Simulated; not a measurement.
# Cs2AsKS4, PBEsol with spin-orbit coupling: a self-consistent calculation at fixed positions

Program: an electronic-structure code (development build), plane waves with its own PAW datasets. The cell is a known structure type with other elements put in, at an estimated volume. It was generated, and needn't be a real material.

## Input

Lengths are in Å, energies in eV and positions fractional. Keys for the starting density, mixing and convergence are left out.

```yaml
crystal:
  lattice:
    - [-3.589759, 3.589759, 4.306276]
    - [3.589759, -3.589759, 4.306276]
    - [3.589759, 3.589759, -4.306276]
  atoms:
    - { symbol: Cs, position: [0.25, 0.75, 0.5] }
    - { symbol: Cs, position: [0.75, 0.25, 0.5] }
    - { symbol: As, position: [0.0, 0.0, 0.0] }
    - { symbol: K, position: [0.5, 0.5, 0.0] }
    - { symbol: S, position: [0.0315, 0.6965, 0.0] }
    - { symbol: S, position: [0.3035, 0.3035, 0.335] }
    - { symbol: S, position: [0.6965, 0.0315, 0.0] }
    - { symbol: S, position: [0.9685, 0.9685, 0.665] }
kpoints:
  mp_grid: { grid: [3, 3, 4], shift: [0.5, 0.5, 0.5] }
magnetization:
  noncollinear: true
  spin_orbit: true
scf:
  occupations: { method: fermi_dirac, width: 0.0422 }
hamiltonian:
  pseudopotentials: { kind: paw_fr }
  xc: pbesol
basis:
  ecutwfc: 420
```

## Result

- Free energy: -21051.7555 eV per cell, -2631.4694 eV per atom (its zero depends on the PAW datasets)
- Energy extrapolated to zero smearing: -21051.7555 eV per cell
- Valence electrons: 66
- k-points at the start of the run: 12
- Spin: spinor wavefunctions, with every site's spin moment under 0.01 μB

Electrons near each atom are the smooth valence density's integral over a sphere (radii in Å: Cs 1.40, As 1.40, K 1.40, S 1.32). The spheres may overlap, only waves up to 11 Å⁻¹ are summed, and the values aren't ionic charges.

| Atom | Electrons |
|---|---|
| Cs 1 | 6.84 |
| Cs 2 | 6.84 |
| As 3 | 15.19 |
| K 4 | 7.79 |
| S 5 | 5.58 |
| S 6 | 5.58 |
| S 7 | 5.58 |
| S 8 | 5.58 |

Long-wave Fourier components of the smooth valence density, as its integral over the cell times exp(-iG·r), in electrons:

| h k l | d, Å | Re | Im |
|---|---|---|---|
| 1 0 -1 | 5.515 | 12.0 | 0.00 |
| 0 1 0 | 5.515 | 12.0 | 0.00 |
| 0 1 -1 | 5.515 | 12.0 | 0.00 |
| 1 0 0 | 5.515 | 12.0 | 0.00 |
| 1 -1 0 | 5.077 | 12.2 | 0.00 |
| 0 0 1 | 5.077 | 12.2 | 0.00 |
| 1 1 -1 | 4.306 | 5.75 | 0.00 |
| 1 -1 -1 | 3.590 | 17.9 | 0.00 |
| 1 -1 1 | 3.590 | 17.9 | 0.00 |
| 1 1 -2 | 3.284 | 22.5 | 9.22 |
| 2 0 -1 | 3.284 | 22.5 | -9.22 |
| 0 2 -1 | 3.284 | 22.5 | -9.22 |
| 1 1 0 | 3.284 | 22.5 | 9.22 |
| 0 1 1 | 3.009 | 3.00 | 6.18 |

This state isn't known to be the ground state.
